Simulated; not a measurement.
# Pb2Ti2O6, PBE +U: a self-consistent calculation at fixed positions

Program: an electronic-structure code (development build), plane waves with its own PAW datasets. The cell matches entry 2107528 of the Crystallography Open Database, at 0.971 times its volume per atom.

## Input

Lengths are in Å, energies in eV and positions fractional. Keys for the starting density, mixing and convergence are left out.

```yaml
crystal:
  lattice:
    - [3.9115184, 3.9115184, 0.0]
    - [0.0, 3.9115184, 3.97667241]
    - [3.9115184, 0.0, 3.97667241]
  atoms:
    - { symbol: Pb, position: [0.0, 0.0, 0.0] }
    - { symbol: Pb, position: [0.5, 0.5, 0.5] }
    - { symbol: Ti, position: [0.2385, 0.2615, 0.2615] }
    - { symbol: Ti, position: [0.7385, 0.7615, 0.7615] }
    - { symbol: O, position: [0.4695, 0.0305, 0.0305] }
    - { symbol: O, position: [0.9695, 0.5305, 0.5305] }
    - { symbol: O, position: [0.4685, 0.5315, 0.0315] }
    - { symbol: O, position: [0.9685, 0.0315, 0.5315] }
    - { symbol: O, position: [0.4685, 0.0315, 0.5315] }
    - { symbol: O, position: [0.9685, 0.5315, 0.0315] }
kpoints:
  mp_grid: { grid: [4, 4, 4], shift: [0.0, 0.0, 0.0] }
magnetization:
  spin_polarized: false
scf:
  occupations: { method: cold, width: 0.0911 }
hamiltonian:
  pseudopotentials: { kind: paw }
  xc: pbe
  hubbard:
    projectors: all-electron-ortho-atomic
    sites: [{ species: Ti, l: d, u_eff: 2.47 }]
basis:
  ecutwfc: 420
```

## Result

- Free energy: -32220.4343 eV per cell, -3222.0434 eV per atom (its zero depends on the PAW datasets)
- Energy extrapolated to zero smearing: -32220.4343 eV per cell
- Valence electrons: 88
- k-points at the start of the run: 13
- Spin: not polarised

Electrons near each atom are the smooth valence density's integral over a sphere (radii in Å: Pb 1.40, Ti 1.40, O 0.95). The spheres may overlap, only waves up to 11 Å⁻¹ are summed, and the values aren't ionic charges.

| Atom | Electrons |
|---|---|
| Pb 1 | 11.82 |
| Pb 2 | 11.82 |
| Ti 3 | 11.98 |
| Ti 4 | 11.98 |
| O 5 | 5.72 |
| O 6 | 5.72 |
| O 7 | 5.72 |
| O 8 | 5.72 |
| O 9 | 5.72 |
| O 10 | 5.72 |

Eigenvalues of the Hubbard occupation matrices (for one spin):

- Ti 3 3d: 0.17 0.18 0.18 0.29 0.29
- Ti 4 3d: 0.17 0.18 0.18 0.29 0.29

Long-wave Fourier components of the smooth valence density, as its integral over the cell times exp(-iG·r), in electrons:

| h k l | d, Å | Re | Im |
|---|---|---|---|
| 0 1 1 | 3.977 | -7.64 | 6.47 |
| 1 0 1 | 3.912 | -8.63 | 0.00 |
| 1 1 0 | 3.912 | -8.63 | 0.00 |
| 1 0 -1 | 2.789 | 19.1 | -1.28 |
| 1 1 2 | 2.789 | 19.1 | 1.28 |
| 1 2 1 | 2.789 | 19.1 | 1.28 |
| 1 -1 0 | 2.789 | 19.1 | -1.28 |
| 0 1 -1 | 2.766 | 18.4 | 0.00 |
| 2 1 1 | 2.766 | 18.4 | 0.00 |
| 0 0 2 | 2.271 | 19.4 | -6.65 |
| 0 2 0 | 2.271 | 19.4 | -6.65 |
| 2 0 0 | 2.271 | 19.4 | 6.65 |
| 2 2 2 | 2.271 | 19.4 | -6.65 |
| 0 2 2 | 1.988 | 30.3 | -15.6 |

This state isn't known to be the ground state.
